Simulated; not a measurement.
# In2LuSi2, a composed functional: a self-consistent calculation at fixed positions

Program: an electronic-structure code (development build), plane waves with its own PAW datasets. The cell is a known structure type with other elements put in, then strained and with its atoms displaced. It was generated, and needn't be a real material.

## Input

Lengths are in Å, energies in eV and positions fractional. Keys for the starting density, mixing and convergence are left out.

```yaml
crystal:
  lattice:
    - [4.413191, 0.007993, -0.031806]
    - [-2.199673, 3.84137, -0.008296]
    - [-0.050577, -0.044433, 6.977325]
  atoms:
    - { symbol: In, position: [0.249686, 0.599724, 0.599259] }
    - { symbol: In, position: [0.645859, 0.317995, 0.395613] }
    - { symbol: Lu, position: [0.977426, 0.96811, 0.963922] }
    - { symbol: Si, position: [0.303636, 0.741363, 0.303836] }
    - { symbol: Si, position: [0.591831, 0.256714, 0.747342] }
kpoints:
  mp_grid: { grid: [5, 5, 3], shift: [0.5, 0.5, 0.0] }
magnetization:
  spin_polarized: false
scf:
  occupations: { method: fermi_dirac, width: 0.122 }
  lower_state_search: "off"
hamiltonian:
  pseudopotentials: { kind: paw }
  xc: { exchange: r2scan, correlation: pbesol }
basis:
  ecutwfc: 500
```

## Result

- Free energy: -27276.8669 eV per cell, -5455.3734 eV per atom (its zero depends on the PAW datasets)
- Energy extrapolated to zero smearing: -27276.8218 eV per cell
- Valence electrons: 59
- k-points at the start of the run: 38
- Spin: not polarised

Electrons near each atom are the smooth valence density's integral over a sphere (radii in Å: In 1.40, Lu 1.40, Si 1.40). The spheres may overlap, only waves up to 11 Å⁻¹ are summed, and the values aren't ionic charges.

| Atom | Electrons |
|---|---|
| In 1 | 11.86 |
| In 2 | 11.81 |
| Lu 3 | 22.66 |
| Si 4 | 3.84 |
| Si 5 | 3.50 |

Long-wave Fourier components of the smooth valence density, as its integral over the cell times exp(-iG·r), in electrons:

| h k l | d, Å | Re | Im |
|---|---|---|---|
| 0 0 1 | 6.976 | 2.67 | 5.04 |
| 0 1 0 | 3.845 | 7.62 | 0.94 |
| 1 0 0 | 3.833 | 11.3 | 0.05 |
| 1 -1 0 | 3.822 | 6.90 | -2.77 |
| 0 0 2 | 3.488 | 18.6 | 9.35 |
| 1 0 -1 | 3.386 | 15.7 | -1.90 |
| 0 1 -1 | 3.386 | 30.9 | 2.84 |
| 1 -1 -1 | 3.361 | 31.5 | -5.06 |
| 0 1 1 | 3.350 | 20.2 | 7.30 |
| 1 -1 1 | 3.343 | 18.8 | 3.31 |
| 1 0 1 | 3.333 | 27.7 | 10.8 |
| 1 0 -2 | 2.604 | 25.4 | -1.41 |
| 0 1 -2 | 2.600 | 3.73 | -6.51 |
| 1 -1 -2 | 2.584 | 1.85 | -7.39 |

This state isn't known to be the ground state.
